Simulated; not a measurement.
# N, PBE: a self-consistent calculation at fixed positions

Program: an electronic-structure code (development build), plane waves with its own PAW datasets. The system is an isolated atom, molecule or cluster in a periodic box.

## Input

Lengths are in Å, energies in eV and positions fractional. Keys for the starting density, mixing and convergence are left out.

```yaml
crystal:
  lattice:
    - [9.982065, 0.0, 0.0]
    - [0.0, 9.560726, 0.0]
    - [0.0, 0.0, 9.941347]
  atoms:
    - { symbol: "N", position: [0.5, 0.5, 0.5], spin: 3.0 }
kpoints:
  mp_grid: { grid: [1, 1, 1], shift: [0.0, 0.0, 0.0] }
magnetization:
  spin_polarized: true
scf:
  occupations: { method: gaussian, width: 0.0646 }
hamiltonian:
  pseudopotentials: { kind: paw }
  xc: pbe
basis:
  ecutwfc: 420
```

## Result

- Free energy: -378.7297 eV per cell, -378.7297 eV per atom (its zero depends on the PAW datasets)
- Energy extrapolated to zero smearing: -378.7297 eV per cell
- Valence electrons: 5
- k-points at the start of the run: 1
- Spin: collinear
- Total spin moment of the cell: about 3.0 μB

Electrons near each atom are the smooth valence density's integral over a sphere (radii in Å: N 1.02). The spheres may overlap, only waves up to 11 Å⁻¹ are summed, and the values aren't ionic charges. The spin moments are the program's own, from other spheres that don't overlap.

| Atom | Electrons | Spin moment, μB |
|---|---|---|
| N 1 | 4.03 | 3.00 |

Long-wave Fourier components of the smooth valence density, as its integral over the cell times exp(-iG·r), in electrons:

| h k l | d, Å | Re | Im |
|---|---|---|---|
| 1 0 0 | 9.982 | -4.78 | 0.00 |
| 0 0 1 | 9.941 | -4.78 | 0.00 |
| 0 1 0 | 9.561 | -4.76 | 0.00 |
| 1 0 1 | 7.044 | 4.57 | 0.00 |
| 1 0 -1 | 7.044 | 4.57 | 0.00 |
| 1 1 0 | 6.905 | 4.55 | 0.00 |
| 1 -1 0 | 6.905 | 4.55 | 0.00 |
| 0 1 1 | 6.891 | 4.55 | 0.00 |
| 0 1 -1 | 6.891 | 4.55 | 0.00 |
| 1 1 1 | 5.671 | -4.36 | 0.00 |
| 1 1 -1 | 5.671 | -4.36 | 0.00 |
| 1 -1 1 | 5.671 | -4.36 | 0.00 |
| 1 -1 -1 | 5.671 | -4.36 | 0.00 |
| 2 0 0 | 4.991 | 4.19 | 0.00 |

This state isn't known to be the ground state.
